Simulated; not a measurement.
# Fe2PrGe2, PBE: a self-consistent calculation at fixed positions

Program: an electronic-structure code (development build), plane waves with its own PAW datasets. The cell matches entry 1539678 of the Crystallography Open Database, at 1.026 times its volume per atom.

## Input

Lengths are in Å, energies in eV and positions fractional. Keys for the starting density, mixing and convergence are left out.

```yaml
crystal:
  lattice:
    - [0.0, 4.089302, 0.0]
    - [4.089302, 0.0, 0.0]
    - [2.044651, 2.044651, -5.314579]
  atoms:
    - { symbol: Fe, position: [0.75, 0.25, 0.5] }
    - { symbol: Fe, position: [0.25, 0.75, 0.5] }
    - { symbol: Pr, position: [0.0, 0.0, 0.0] }
    - { symbol: Ge, position: [0.378, 0.378, 0.244] }
    - { symbol: Ge, position: [0.622, 0.622, 0.756] }
kpoints:
  mp_grid: { grid: [5, 5, 4], shift: [0.5, 0.5, 0.5] }
magnetization:
  spin_polarized: false
scf:
  occupations: { method: fermi_dirac, width: 0.0161 }
  lower_state_search: "off"
hamiltonian:
  pseudopotentials: { kind: paw }
  xc: pbe
basis:
  ecutwfc: 420
```

## Result

- Free energy: -24486.6272 eV per cell, -4897.3254 eV per atom (its zero depends on the PAW datasets)
- Energy extrapolated to zero smearing: -24486.6184 eV per cell
- Valence electrons: 73
- k-points at the start of the run: 30
- Spin: not polarised

Electrons near each atom are the smooth valence density's integral over a sphere (radii in Å: Fe 1.40, Pr 1.40, Ge 1.40). The spheres may overlap, only waves up to 11 Å⁻¹ are summed, and the values aren't ionic charges.

| Atom | Electrons |
|---|---|
| Fe 1 | 15.69 |
| Fe 2 | 15.69 |
| Pr 3 | 10.46 |
| Ge 4 | 13.22 |
| Ge 5 | 13.22 |

Long-wave Fourier components of the smooth valence density, as its integral over the cell times exp(-iG·r), in electrons:

| h k l | d, Å | Re | Im |
|---|---|---|---|
| 0 0 1 | 5.315 | -18.0 | 0.00 |
| 0 1 0 | 3.817 | -8.27 | 0.00 |
| 0 1 1 | 3.817 | -8.27 | 0.00 |
| 1 0 0 | 3.817 | -8.27 | 0.00 |
| 1 0 1 | 3.817 | -8.27 | 0.00 |
| 1 1 1 | 2.892 | 1.75 | 0.00 |
| 1 -1 0 | 2.892 | 1.75 | 0.00 |
| 0 1 2 | 2.678 | 16.6 | 0.00 |
| 0 1 -1 | 2.678 | 16.6 | 0.00 |
| 1 0 2 | 2.678 | 16.6 | 0.00 |
| 1 0 -1 | 2.678 | 16.6 | 0.00 |
| 0 0 2 | 2.657 | 7.65 | 0.00 |
| 1 1 0 | 2.540 | 25.3 | 0.00 |
| 1 1 2 | 2.540 | 25.3 | 0.00 |

This state isn't known to be the ground state.
